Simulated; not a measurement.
# Al2Si2Sr2, PBEsol: a self-consistent calculation at fixed positions

Program: an electronic-structure code (development build), plane waves with its own PAW datasets. The cell is a known structure type with other elements put in, at an estimated volume. It was generated, and needn't be a real material.

## Input

Lengths are in Å, energies in eV and positions fractional. Keys for the starting density, mixing and convergence are left out.

```yaml
crystal:
  lattice:
    - [4.414748, 0.0, 0.0]
    - [0.0, 4.414748, 0.0]
    - [0.0, 0.0, 7.878216]
  atoms:
    - { symbol: Al, position: [0.75, 0.25, 0.0] }
    - { symbol: Al, position: [0.25, 0.75, 0.0] }
    - { symbol: Si, position: [0.25, 0.25, 0.223] }
    - { symbol: Si, position: [0.75, 0.75, 0.777] }
    - { symbol: Sr, position: [0.25, 0.25, 0.622] }
    - { symbol: Sr, position: [0.75, 0.75, 0.378] }
kpoints:
  mp_grid: { grid: [4, 4, 3], shift: [0.0, 0.0, 0.0] }
magnetization:
  spin_polarized: false
scf:
  occupations: { method: fermi_dirac }
  lower_state_search: "off"
hamiltonian:
  pseudopotentials: { kind: paw }
  xc: pbesol
basis:
  ecutwfc: 420
```

## Result

- Free energy: -9277.4451 eV per cell, -1546.2408 eV per atom (its zero depends on the PAW datasets)
- Energy extrapolated to zero smearing: -9277.3513 eV per cell
- Valence electrons: 34
- k-points at the start of the run: 12
- Spin: not polarised

Electrons near each atom are the smooth valence density's integral over a sphere (radii in Å: Al 1.40, Si 1.40, Sr 1.40). The spheres may overlap, only waves up to 11 Å⁻¹ are summed, and the values aren't ionic charges.

| Atom | Electrons |
|---|---|
| Al 1 | 1.84 |
| Al 2 | 1.84 |
| Si 3 | 3.11 |
| Si 4 | 3.11 |
| Sr 5 | 8.07 |
| Sr 6 | 8.07 |

Long-wave Fourier components of the smooth valence density, as the integral over the cell of the density times exp(-iG·r), in electrons:

| h k l | d, Å | Re | Im |
|---|---|---|---|
| 0 0 1 | 7.878 | -6.57 | 0.00 |
| 0 0 2 | 3.939 | -1.14 | 0.00 |
| 0 1 1 | 3.851 | 4.48 | 0.00 |
| 0 1 -1 | 3.851 | -4.48 | 0.00 |
| 1 0 1 | 3.851 | 4.48 | 0.00 |
| 1 0 -1 | 3.851 | -4.48 | 0.00 |
| 1 1 0 | 3.122 | -10.9 | 0.00 |
| 1 -1 0 | 3.122 | 10.9 | 0.00 |
| 0 1 2 | 2.939 | -9.60 | 0.00 |
| 0 1 -2 | 2.939 | 9.60 | 0.00 |
| 1 0 2 | 2.939 | -9.60 | 0.00 |
| 1 0 -2 | 2.939 | 9.60 | 0.00 |
| 1 1 1 | 2.902 | 6.87 | 0.00 |
| 1 1 -1 | 2.902 | 6.87 | 0.00 |

This state isn't known to be the ground state.
